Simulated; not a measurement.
# Mn2Cl4, r2SCAN +U: a self-consistent calculation at fixed positions

Program: an electronic-structure code (development build), plane waves with its own PAW datasets. The cell is a known structure type with other elements put in, at an estimated volume. It was generated, and needn't be a real material.

## Input

Lengths are in Å, energies in eV and positions fractional. Keys for the starting density, mixing and convergence are left out.

```yaml
crystal:
  lattice:
    - [6.11586656, 0.0, 0.0]
    - [0.0, 6.11586656, 0.0]
    - [0.0, 0.0, 4.02027513]
  atoms:
    - { symbol: Mn, position: [0.0, 0.0, 0.0], spin: 5.0 }
    - { symbol: Mn, position: [0.5, 0.5, 0.5], spin: -5.0 }
    - { symbol: Cl, position: [0.304, 0.304, 0.0] }
    - { symbol: Cl, position: [0.696, 0.696, 0.0] }
    - { symbol: Cl, position: [0.804, 0.196, 0.5] }
    - { symbol: Cl, position: [0.196, 0.804, 0.5] }
kpoints:
  mp_grid: { grid: [3, 3, 5], shift: [0.5, 0.5, 0.5] }
magnetization:
  spin_polarized: true
scf:
  occupations: { method: fermi_dirac, width: 0.0161 }
hamiltonian:
  pseudopotentials: { kind: paw }
  xc: r2scan
  hubbard:
    projectors: all-electron-ortho-atomic
    sites: [{ species: Mn, l: d, u_eff: 5.61 }]
basis:
  ecutwfc: 500
```

## Result

- Free energy: -12150.3167 eV per cell, -2025.0528 eV per atom (its zero depends on the PAW datasets)
- Energy extrapolated to zero smearing: -12150.3167 eV per cell
- Valence electrons: 58
- k-points at the start of the run: 12
- Spin: collinear
- Total spin moment of the cell: about 0.0 μB

Electrons near each atom are the smooth valence density's integral over a sphere (radii in Å: Mn 1.40, Cl 1.28). The spheres may overlap, only waves up to 11 Å⁻¹ are summed, and the values aren't ionic charges. The spin moments are the program's own, from other spheres that don't overlap.

| Atom | Electrons | Spin moment, μB |
|---|---|---|
| Mn 1 | 13.58 | 4.64 |
| Mn 2 | 13.58 | -4.64 |
| Cl 3 | 6.26 | -0.01 |
| Cl 4 | 6.26 | -0.01 |
| Cl 5 | 6.26 | 0.01 |
| Cl 6 | 6.26 | 0.01 |

Long-wave Fourier components of the smooth valence density, as its integral over the cell times exp(-iG·r), in electrons:

| h k l | d, Å | Re | Im |
|---|---|---|---|
| 1 1 0 | 4.325 | 26.1 | 0.00 |
| 1 -1 0 | 4.325 | 26.1 | 0.00 |
| 0 1 1 | 3.359 | 16.2 | 0.00 |
| 0 1 -1 | 3.359 | 16.2 | 0.00 |
| 1 0 1 | 3.359 | 16.2 | 0.00 |
| 1 0 -1 | 3.359 | 16.2 | 0.00 |
| 0 2 0 | 3.058 | 9.52 | 0.00 |
| 2 0 0 | 3.058 | 9.52 | 0.00 |
| 1 1 1 | 2.945 | -12.2 | 0.00 |
| 1 1 -1 | 2.945 | -12.2 | 0.00 |
| 1 -1 1 | 2.945 | 12.2 | 0.00 |
| 1 -1 -1 | 2.945 | 12.2 | 0.00 |
| 1 2 0 | 2.735 | 7.24 | 0.00 |
| 1 -2 0 | 2.735 | -7.24 | 0.00 |

This state isn't known to be the ground state.
